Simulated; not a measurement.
# Ca2Cu4O6, PBE: a self-consistent calculation at fixed positions

Program: an electronic-structure code (development build), plane waves with its own PAW datasets. The cell matches entry 2002243 of the Crystallography Open Database, at 1.007 times its volume per atom.

## Input

Lengths are in Å, energies in eV and positions fractional. Keys for the starting density, mixing and convergence are left out.

```yaml
crystal:
  lattice:
    - [9.87415434, 0.0, 0.0]
    - [0.0, 4.12007861, 0.0]
    - [0.0, 0.0, 3.47850919]
  atoms:
    - { symbol: Ca, position: [0.25, 0.25, 0.3433] }
    - { symbol: Ca, position: [0.75, 0.75, 0.6567] }
    - { symbol: Cu, position: [0.084, 0.75, 0.8466] }
    - { symbol: Cu, position: [0.416, 0.75, 0.8466] }
    - { symbol: Cu, position: [0.584, 0.25, 0.1534] }
    - { symbol: Cu, position: [0.916, 0.25, 0.1534] }
    - { symbol: O, position: [0.079, 0.25, 0.871] }
    - { symbol: O, position: [0.421, 0.25, 0.871] }
    - { symbol: O, position: [0.579, 0.75, 0.129] }
    - { symbol: O, position: [0.921, 0.75, 0.129] }
    - { symbol: O, position: [0.25, 0.75, 0.585] }
    - { symbol: O, position: [0.75, 0.25, 0.415] }
kpoints:
  mp_grid: { grid: [2, 5, 5], shift: [0.5, 0.5, 0.5] }
magnetization:
  spin_polarized: true
scf:
  occupations: { method: fermi_dirac }
hamiltonian:
  pseudopotentials: { kind: paw }
  xc: pbe
basis:
  ecutwfc: 420
```

## Result

- Free energy: -33540.3357 eV per cell, -2795.0280 eV per atom (its zero depends on the PAW datasets)
- Energy extrapolated to zero smearing: -33540.2722 eV per cell
- Valence electrons: 132
- k-points at the start of the run: 9
- Spin: collinear, with every site's spin moment under 0.01 μB

Electrons near each atom are the smooth valence density's integral over a sphere (radii in Å: Ca 1.40, Cu 1.40, O 0.95). The spheres may overlap, only waves up to 11 Å⁻¹ are summed, and the values aren't ionic charges.

| Atom | Electrons |
|---|---|
| Ca 1 | 8.80 |
| Ca 2 | 8.80 |
| Cu 3 | 19.08 |
| Cu 4 | 19.08 |
| Cu 5 | 19.08 |
| Cu 6 | 19.08 |
| O 7 | 5.64 |
| O 8 | 5.64 |
| O 9 | 5.64 |
| O 10 | 5.64 |
| O 11 | 5.71 |
| O 12 | 5.71 |

Long-wave Fourier components of the smooth valence density, as its integral over the cell times exp(-iG·r), in electrons:

| h k l | d, Å | Re | Im |
|---|---|---|---|
| 2 0 0 | 4.937 | 18.8 | 0.00 |
| 1 1 0 | 3.802 | 18.9 | 0.00 |
| 1 -1 0 | 3.802 | -18.9 | 0.00 |
| 0 0 1 | 3.478 | 32.9 | 0.00 |
| 1 0 1 | 3.281 | 26.0 | 0.00 |
| 1 0 -1 | 3.281 | -26.0 | 0.00 |
| 2 0 1 | 2.844 | 35.8 | 0.00 |
| 2 0 -1 | 2.844 | 35.8 | 0.00 |
| 0 1 1 | 2.658 | -45.6 | 0.00 |
| 0 1 -1 | 2.658 | 45.6 | 0.00 |
| 3 1 0 | 2.572 | 39.6 | 0.00 |
| 3 -1 0 | 2.572 | -39.6 | 0.00 |
| 1 1 1 | 2.567 | 8.71 | 0.00 |
| 1 1 -1 | 2.567 | 8.71 | 0.00 |

This state isn't known to be the ground state.
